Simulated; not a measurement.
# Ru2As4, r2SCAN with spin-orbit coupling: a self-consistent calculation at fixed positions

Program: an electronic-structure code (development build), plane waves with its own PAW datasets. The cell is strained, with displaced atoms. It was generated, and needn't be a real material.

## Input

Lengths are in Å, energies in eV and positions fractional. Keys for the starting density, mixing and convergence are left out.

```yaml
crystal:
  lattice:
    - [5.425948, 0.07848, 0.115844]
    - [0.089403, 6.03343, 0.091988]
    - [0.063355, 0.044161, 3.006885]
  atoms:
    - { symbol: Ru, position: [0.971333, 0.001453, 0.024805], spin: 2, spin_axis: [0.02106, 0.01468, 0.99967] }
    - { symbol: Ru, position: [0.498672, 0.503066, 0.531897], spin: 2, spin_axis: [0.02106, 0.01468, 0.99967] }
    - { symbol: As, position: [0.1811, 0.358051, 0.054808] }
    - { symbol: As, position: [0.818798, 0.641064, 0.013087] }
    - { symbol: As, position: [0.673475, 0.122168, 0.520296] }
    - { symbol: As, position: [0.357047, 0.852307, 0.48975] }
kpoints:
  mp_grid: { grid: [4, 3, 6], shift: [0.5, 0.5, 0.5] }
magnetization:
  noncollinear: true
  spin_orbit: true
scf:
  occupations: { method: cold, width: 0.0195 }
hamiltonian:
  pseudopotentials: { kind: paw_fr }
  xc: r2scan
basis:
  ecutwfc: 500
```

## Result

- Free energy: -31216.4213 eV per cell, -5202.7369 eV per atom (its zero depends on the PAW datasets)
- Energy extrapolated to zero smearing: -31216.4213 eV per cell
- Valence electrons: 92
- k-points at the start of the run: 72
- Spin: spinor wavefunctions, with every site's spin moment under 0.01 μB

Electrons near each atom are the smooth valence density's integral over a sphere (radii in Å: Ru 1.40, As 1.40). The spheres may overlap, only waves up to 11 Å⁻¹ are summed, and the values aren't ionic charges.

| Atom | Electrons |
|---|---|
| Ru 1 | 15.58 |
| Ru 2 | 15.67 |
| As 3 | 14.27 |
| As 4 | 14.39 |
| As 5 | 14.63 |
| As 6 | 14.39 |

Long-wave Fourier components of the smooth valence density, as its integral over the cell times exp(-iG·r), in electrons:

| h k l | d, Å | Re | Im |
|---|---|---|---|
| 0 1 0 | 6.030 | 0.79 | 1.50 |
| 1 0 0 | 5.421 | -3.40 | 3.71 |
| 1 1 0 | 4.089 | 7.39 | 1.79 |
| 1 -1 0 | 3.975 | 11.0 | 6.63 |
| 0 2 0 | 3.015 | 12.7 | -1.05 |
| 0 0 1 | 3.004 | -0.47 | -3.16 |
| 0 1 1 | 2.720 | -7.04 | -1.08 |
| 2 0 0 | 2.710 | -2.73 | 4.73 |
| 1 0 1 | 2.675 | 31.2 | -3.69 |
| 1 2 0 | 2.667 | 31.1 | 2.85 |
| 0 1 -1 | 2.658 | -5.88 | -0.78 |
| 1 -2 0 | 2.604 | -31.1 | 4.84 |
| 1 0 -1 | 2.582 | 36.7 | 5.86 |
| 2 1 0 | 2.499 | -20.4 | 4.66 |

This state isn't known to be the ground state.
